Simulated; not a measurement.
# S4Li2Nb2, PBEsol +U: a self-consistent calculation at fixed positions

Program: an electronic-structure code (development build), plane waves with its own PAW datasets. The cell is strained, with displaced atoms. It was generated, and needn't be a real material.

## Input

Lengths are in Å, energies in eV and positions fractional. Keys for the starting density, mixing and convergence are left out.

```yaml
crystal:
  lattice:
    - [1.627855, 2.812884, 0.004582]
    - [-1.746639, 2.881464, -0.013334]
    - [0.069386, -0.019569, 12.562254]
  atoms:
    - { symbol: S, position: [0.354247, 0.315597, 0.107732] }
    - { symbol: S, position: [0.629457, 0.672605, 0.609621] }
    - { symbol: S, position: [0.260107, 0.437421, 0.386476] }
    - { symbol: S, position: [0.695476, 0.638288, 0.879738] }
    - { symbol: Li, position: [0.01888, 0.968246, 0.9869] }
    - { symbol: Li, position: [0.050611, 0.002207, 0.519357] }
    - { symbol: Nb, position: [0.890745, 0.063355, 0.275072] }
    - { symbol: Nb, position: [0.914537, 0.073007, 0.738938] }
kpoints:
  mp_grid: { grid: [6, 6, 2], shift: [0.5, 0.0, 0.5] }
magnetization:
  spin_polarized: true
scf:
  occupations: { method: fermi_dirac, width: 0.0124 }
hamiltonian:
  pseudopotentials: { kind: paw }
  xc: pbesol
  hubbard:
    projectors: all-electron-ortho-atomic
    sites:
      - { species: Nb, l: d, u_eff: 3.12 }
      - { species: S, l: p, u_eff: 0.0 }
    v: [{ species: [Nb, S], l: [d, p], v: 0.58, r_cut: 2.742 }]
basis:
  ecutwfc: 420
```

## Result

- Free energy: -12938.4130 eV per cell, -1617.3016 eV per atom (its zero depends on the PAW datasets)
- Energy extrapolated to zero smearing: -12938.4130 eV per cell
- Valence electrons: 56
- k-points at the start of the run: 36
- Spin: collinear, with every site's spin moment under 0.01 μB

Electrons near each atom are the smooth valence density's integral over a sphere (radii in Å: S 1.32, Li 1.40, Nb 1.40). The spheres may overlap, only waves up to 11 Å⁻¹ are summed, and the values aren't ionic charges.

| Atom | Electrons |
|---|---|
| S 1 | 5.27 |
| S 2 | 5.61 |
| S 3 | 5.72 |
| S 4 | 5.46 |
| Li 5 | 3.29 |
| Li 6 | 3.67 |
| Nb 7 | 11.44 |
| Nb 8 | 11.37 |

Long-wave Fourier components of the smooth valence density, as the integral over the cell of the density times exp(-iG·r), in electrons:

| h k l | d, Å | Re | Im |
|---|---|---|---|
| 0 0 1 | 12.562 | -2.89 | 0.92 |
| 0 0 2 | 6.281 | -13.1 | 1.77 |
| 0 0 3 | 4.187 | 5.77 | 0.11 |
| 0 0 4 | 3.140 | 5.17 | -3.74 |
| 0 1 0 | 2.955 | 9.47 | -4.22 |
| 0 1 -1 | 2.883 | 3.62 | -0.86 |
| 0 1 1 | 2.869 | -4.97 | 0.15 |
| 1 0 0 | 2.850 | 9.80 | 6.17 |
| 1 1 0 | 2.845 | 12.1 | 1.83 |
| 1 0 1 | 2.784 | -5.73 | 0.59 |
| 1 1 -1 | 2.777 | -8.51 | 0.01 |
| 1 0 -1 | 2.775 | 2.93 | -0.32 |
| 1 1 1 | 2.773 | 4.78 | 1.12 |
| 0 1 -2 | 2.685 | -7.13 | 5.76 |

This state isn't known to be the ground state.
